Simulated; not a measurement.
# C3NF7, r2SCAN: a self-consistent calculation at fixed positions

Program: an electronic-structure code (development build), plane waves with its own PAW datasets. The system is an isolated atom, molecule or cluster in a periodic box.

## Input

Lengths are in Å, energies in eV and positions fractional. Keys for the starting density, mixing and convergence are left out.

```yaml
crystal:
  lattice:
    - [13.733719, 0.0, 0.0]
    - [0.0, 14.842196, 0.0]
    - [0.0, 0.0, 13.389245]
  atoms:
    - { symbol: C, position: [0.555399947, 0.599092853, 0.488529255] }
    - { symbol: "N", position: [0.521954937, 0.536891818, 0.431651706] }
    - { symbol: C, position: [0.443598274, 0.476745734, 0.462984689] }
    - { symbol: C, position: [0.485204096, 0.405868765, 0.534177001] }
    - { symbol: F, position: [0.523140238, 0.615585306, 0.578648973] }
    - { symbol: F, position: [0.624889378, 0.652904205, 0.451913668] }
    - { symbol: F, position: [0.375110622, 0.522257561, 0.51130737] }
    - { symbol: F, position: [0.404476391, 0.436870077, 0.384761324] }
    - { symbol: F, position: [0.55562537, 0.360019102, 0.486809453] }
    - { symbol: F, position: [0.520931733, 0.441587629, 0.615238676] }
    - { symbol: F, position: [0.411617264, 0.347095795, 0.558642591] }
kpoints:
  mp_grid: { grid: [1, 1, 1], shift: [0.0, 0.0, 0.0] }
magnetization:
  spin_polarized: false
scf:
  occupations: { method: fermi_dirac, width: 0.0461 }
  lower_state_search: "off"
hamiltonian:
  pseudopotentials: { kind: paw }
  xc: r2scan
basis:
  ecutwfc: 500
```

## Result

- Free energy: -6803.0614 eV per cell, -618.4601 eV per atom (its zero depends on the PAW datasets)
- Energy extrapolated to zero smearing: -6803.0614 eV per cell
- Valence electrons: 66
- k-points at the start of the run: 1
- Spin: not polarised

Electrons near each atom are the smooth valence density's integral over a sphere (radii in Å: C 1.06, N 1.02, F 0.96). The spheres may overlap, only waves up to 11 Å⁻¹ are summed, and the values aren't ionic charges.

| Atom | Electrons |
|---|---|
| C 1 | 5.61 |
| N 2 | 5.48 |
| C 3 | 5.65 |
| C 4 | 5.80 |
| F 5 | 6.88 |
| F 6 | 6.84 |
| F 7 | 6.91 |
| F 8 | 6.91 |
| F 9 | 6.88 |
| F 10 | 6.92 |
| F 11 | 6.85 |

Long-wave Fourier components of the smooth valence density, as its integral over the cell times exp(-iG·r), in electrons:

| h k l | d, Å | Re | Im |
|---|---|---|---|
| 0 1 0 | 14.842 | -52.2 | -4.36 |
| 1 0 0 | 13.734 | -57.4 | -3.03 |
| 0 0 1 | 13.389 | -59.0 | 1.16 |
| 1 1 0 | 10.080 | 38.0 | 9.20 |
| 1 -1 0 | 10.080 | 53.1 | -0.21 |
| 0 1 1 | 9.942 | 48.1 | 3.08 |
| 0 1 -1 | 9.942 | 44.4 | 3.86 |
| 1 0 1 | 9.587 | 50.9 | 0.26 |
| 1 0 -1 | 9.587 | 51.3 | 4.44 |
| 1 1 1 | 8.053 | -33.9 | -5.58 |
| 1 1 -1 | 8.053 | -33.3 | -9.93 |
| 1 -1 1 | 8.053 | -44.4 | 0.22 |
| 1 -1 -1 | 8.053 | -49.3 | -0.09 |
| 0 2 0 | 7.421 | 21.1 | 6.25 |

This state isn't known to be the ground state.
